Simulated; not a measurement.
# Li2Mn4O8, r2SCAN: a self-consistent calculation at fixed positions

Program: an electronic-structure code (development build), plane waves with its own PAW datasets. The cell is strained, with displaced atoms. It was generated, and needn't be a real material.

## Input

Lengths are in Å, energies in eV and positions fractional. Keys for the starting density, mixing and convergence are left out.

```yaml
crystal:
  lattice:
    - [-0.006625, 4.169758, 4.148089]
    - [4.149785, 0.010505, 4.130959]
    - [4.14872, 4.151564, 0.01157]
  atoms:
    - { symbol: Li, position: [0.093846, 0.123753, 0.112073] }
    - { symbol: Li, position: [0.843848, 0.880474, 0.895403] }
    - { symbol: Mn, position: [0.511058, 0.463424, 0.465494] }
    - { symbol: Mn, position: [0.995342, 0.49395, 0.493817] }
    - { symbol: Mn, position: [0.54919, 0.504885, 0.00815] }
    - { symbol: Mn, position: [0.545199, 0.954306, 0.515285] }
    - { symbol: O, position: [0.258126, 0.214966, 0.333415] }
    - { symbol: O, position: [0.300038, 0.781992, 0.713862] }
    - { symbol: O, position: [0.214865, 0.264677, 0.796759] }
    - { symbol: O, position: [0.758083, 0.308918, 0.750728] }
    - { symbol: O, position: [0.725177, 0.293206, 0.229642] }
    - { symbol: O, position: [0.769827, 0.713511, 0.734793] }
    - { symbol: O, position: [0.244018, 0.71921, 0.299508] }
    - { symbol: O, position: [0.766332, 0.689648, 0.266613] }
kpoints:
  mp_grid: { grid: [4, 4, 4], shift: [0.0, 0.5, 0.0] }
magnetization:
  spin_polarized: false
scf:
  occupations: { method: gaussian, width: 0.0276 }
  lower_state_search: "off"
hamiltonian:
  pseudopotentials: { kind: paw }
  xc: r2scan
basis:
  ecutwfc: 500
```

## Result

- Free energy: -20571.5087 eV per cell, -1469.3935 eV per atom (its zero depends on the PAW datasets)
- Energy extrapolated to zero smearing: -20571.5055 eV per cell
- Valence electrons: 114
- k-points at the start of the run: 32
- Spin: not polarised

Electrons near each atom are the smooth valence density's integral over a sphere (radii in Å: Li 1.40, Mn 1.40, O 0.95). The spheres may overlap, only waves up to 11 Å⁻¹ are summed, and the values aren't ionic charges.

| Atom | Electrons |
|---|---|
| Li 1 | 5.08 |
| Li 2 | 3.53 |
| Mn 3 | 15.61 |
| Mn 4 | 15.88 |
| Mn 5 | 16.02 |
| Mn 6 | 15.47 |
| O 7 | 5.62 |
| O 8 | 5.63 |
| O 9 | 5.62 |
| O 10 | 5.74 |
| O 11 | 5.96 |
| O 12 | 5.82 |
| O 13 | 5.69 |
| O 14 | 5.69 |

Long-wave Fourier components of the smooth valence density, as the integral over the cell of the density times exp(-iG·r), in electrons:

| h k l | d, Å | Re | Im |
|---|---|---|---|
| 1 0 0 | 4.805 | -20.7 | 9.26 |
| 1 1 1 | 4.795 | 26.6 | -10.6 |
| 0 1 0 | 4.779 | -27.8 | 0.50 |
| 0 0 1 | 4.777 | -25.4 | -1.99 |
| 1 0 1 | 4.155 | 1.02 | 5.04 |
| 0 1 1 | 4.153 | -0.72 | 2.18 |
| 1 1 0 | 4.134 | -1.80 | -10.6 |
| 2 1 1 | 2.941 | -1.80 | 12.0 |
| 1 -1 0 | 2.940 | 4.09 | -4.94 |
| 1 1 2 | 2.935 | -7.42 | 0.73 |
| 1 0 -1 | 2.932 | 3.74 | 0.97 |
| 1 2 1 | 2.928 | -5.03 | 10.5 |
| 0 1 -1 | 2.921 | 3.74 | -7.38 |
| 2 0 1 | 2.511 | -19.5 | -3.43 |

This state isn't known to be the ground state. Spin polarisation was switched off, and a magnetic state may lie much lower.
